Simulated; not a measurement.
# Ge6Ag4Li6, r2SCAN: a self-consistent calculation at fixed positions

Program: an electronic-structure code (development build), plane waves with its own PAW datasets. The cell is a known structure type with other elements put in, at an estimated volume. It was generated, and needn't be a real material.

## Input

Lengths are in Å, energies in eV and positions fractional. Keys for the starting density, mixing and convergence are left out.

```yaml
crystal:
  lattice:
    - [6.191232, 0.0, 0.0]
    - [0.0, 6.191232, 0.0]
    - [0.0, 0.0, 6.302684]
  atoms:
    - { symbol: Ge, position: [0.25, 0.25, 0.25] }
    - { symbol: Ge, position: [0.25, 0.25, 0.75] }
    - { symbol: Ge, position: [0.75, 0.75, 0.75] }
    - { symbol: Ge, position: [0.75, 0.75, 0.25] }
    - { symbol: Ag, position: [0.0, 0.0, 0.0] }
    - { symbol: Ag, position: [0.5, 0.0, 0.5] }
    - { symbol: Ag, position: [0.5, 0.5, 0.0] }
    - { symbol: Ag, position: [0.0, 0.5, 0.5] }
    - { symbol: Li, position: [0.0, 0.0, 0.5] }
    - { symbol: Li, position: [0.5, 0.0, 0.0] }
    - { symbol: Li, position: [0.5, 0.5, 0.5] }
    - { symbol: Li, position: [0.0, 0.5, 0.0] }
    - { symbol: Ge, position: [0.25, 0.75, 0.25] }
    - { symbol: Ge, position: [0.75, 0.25, 0.75] }
    - { symbol: Li, position: [0.75, 0.25, 0.25] }
    - { symbol: Li, position: [0.25, 0.75, 0.75] }
kpoints:
  mp_grid: { grid: [3, 3, 3], shift: [0.0, 0.0, 0.5] }
magnetization:
  spin_polarized: false
scf:
  occupations: { method: cold, width: 0.0114 }
  lower_state_search: "off"
hamiltonian:
  pseudopotentials: { kind: paw }
  xc: r2scan
basis:
  ecutwfc: 500
```

## Result

- Free energy: -57465.8535 eV per cell, -3591.6158 eV per atom (its zero depends on the PAW datasets)
- Energy extrapolated to zero smearing: -57465.8534 eV per cell
- Valence electrons: 178
- k-points at the start of the run: 6
- Spin: not polarised

Electrons near each atom are the smooth valence density's integral over a sphere (radii in Å: Ge 1.40, Ag 1.40, Li 1.40). The spheres may overlap, only waves up to 11 Å⁻¹ are summed, and the values aren't ionic charges.

| Atom | Electrons |
|---|---|
| Ge 1 | 13.02 |
| Ge 2 | 13.02 |
| Ge 3 | 13.02 |
| Ge 4 | 13.02 |
| Ag 5 | 18.20 |
| Ag 6 | 18.20 |
| Ag 7 | 18.20 |
| Ag 8 | 18.20 |
| Li 9 | 2.82 |
| Li 10 | 2.82 |
| Li 11 | 2.82 |
| Li 12 | 2.82 |
| Ge 13 | 12.99 |
| Ge 14 | 12.99 |
| Li 15 | 2.84 |
| Li 16 | 2.84 |

Long-wave Fourier components of the smooth valence density, as its integral over the cell times exp(-iG·r), in electrons:

| h k l | d, Å | Re | Im |
|---|---|---|---|
| 0 1 1 | 4.417 | 18.6 | 0.00 |
| 0 1 -1 | 4.417 | -18.6 | 0.00 |
| 1 0 1 | 4.417 | -18.6 | 0.00 |
| 1 0 -1 | 4.417 | 18.6 | 0.00 |
| 1 1 0 | 4.378 | -18.6 | 0.00 |
| 1 -1 0 | 4.378 | 18.6 | 0.00 |
| 1 1 1 | 3.596 | 48.5 | 0.00 |
| 1 1 -1 | 3.596 | 48.5 | 0.00 |
| 1 -1 1 | 3.596 | 48.5 | 0.00 |
| 1 -1 -1 | 3.596 | 48.5 | 0.00 |
| 0 0 2 | 3.151 | -3.60 | 0.00 |
| 0 2 0 | 3.096 | -3.74 | 0.00 |
| 2 0 0 | 3.096 | -3.74 | 0.00 |
| 1 1 2 | 2.558 | 14.2 | 0.00 |

This state isn't known to be the ground state.
